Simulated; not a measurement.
# F8Sn4, a composed functional: a self-consistent calculation at fixed positions

Program: an electronic-structure code (development build), plane waves with its own PAW datasets. The cell is strained, with displaced atoms. It was generated, and needn't be a real material.

## Input

Lengths are in Å, energies in eV and positions fractional. Keys for the starting density, mixing and convergence are left out.

```yaml
crystal:
  lattice:
    - [4.877097, 0.016338, 0.044049]
    - [0.016831, 4.981385, -0.06832]
    - [0.074853, -0.112702, 8.382265]
  atoms:
    - { symbol: F, position: [0.560731, 0.167427, 0.998899] }
    - { symbol: F, position: [0.952031, 0.853688, 0.495081] }
    - { symbol: F, position: [0.050676, 0.354135, 0.001043] }
    - { symbol: F, position: [0.471847, 0.665469, 0.515635] }
    - { symbol: Sn, position: [0.263227, 0.005254, 0.133224] }
    - { symbol: Sn, position: [0.224858, 0.974646, 0.635291] }
    - { symbol: Sn, position: [0.773365, 0.469613, 0.878473] }
    - { symbol: Sn, position: [0.727839, 0.535287, 0.368463] }
    - { symbol: F, position: [0.381724, 0.198323, 0.381256] }
    - { symbol: F, position: [0.136551, 0.801158, 0.886121] }
    - { symbol: F, position: [0.859326, 0.294026, 0.614823] }
    - { symbol: F, position: [0.61396, 0.717994, 0.110507] }
kpoints:
  mp_grid: { grid: [4, 4, 2], shift: [0.0, 0.0, 0.5] }
magnetization:
  spin_polarized: false
scf:
  occupations: { method: fermi_dirac }
  lower_state_search: "off"
hamiltonian:
  pseudopotentials: { kind: paw }
  xc: { exchange: r2scan, correlation: pbesol }
basis:
  ecutwfc: 500
```

## Result

- Free energy: -30683.8080 eV per cell, -2556.9840 eV per atom (its zero depends on the PAW datasets)
- Energy extrapolated to zero smearing: -30683.8080 eV per cell
- Valence electrons: 112
- k-points at the start of the run: 16
- Spin: not polarised

Electrons near each atom are the smooth valence density's integral over a sphere (radii in Å: F 0.96, Sn 1.40). The spheres may overlap, only waves up to 11 Å⁻¹ are summed, and the values aren't ionic charges.

| Atom | Electrons |
|---|---|
| F 1 | 6.82 |
| F 2 | 6.85 |
| F 3 | 6.87 |
| F 4 | 6.87 |
| Sn 5 | 12.09 |
| Sn 6 | 12.28 |
| Sn 7 | 12.49 |
| Sn 8 | 12.34 |
| F 9 | 6.72 |
| F 10 | 6.74 |
| F 11 | 6.73 |
| F 12 | 6.75 |

Long-wave Fourier components of the smooth valence density, as its integral over the cell times exp(-iG·r), in electrons:

| h k l | d, Å | Re | Im |
|---|---|---|---|
| 0 0 1 | 8.379 | 1.00 | 0.05 |
| 0 1 0 | 4.980 | 1.26 | 1.70 |
| 1 0 0 | 4.876 | -0.45 | 1.14 |
| 0 1 -1 | 4.333 | -2.47 | -6.14 |
| 1 0 1 | 4.248 | 0.81 | 13.0 |
| 0 1 1 | 4.231 | -0.23 | -6.89 |
| 0 0 2 | 4.189 | 25.0 | -0.62 |
| 1 0 -1 | 4.182 | 0.29 | -15.0 |
| 1 1 0 | 3.497 | 2.31 | -37.1 |
| 1 -1 0 | 3.472 | -1.26 | -35.6 |
| 0 1 -2 | 3.250 | -3.15 | 26.8 |
| 1 -1 1 | 3.244 | -14.0 | -13.1 |
| 1 1 -1 | 3.234 | -9.94 | -14.4 |
| 1 1 1 | 3.220 | -9.14 | 14.4 |

This state isn't known to be the ground state.
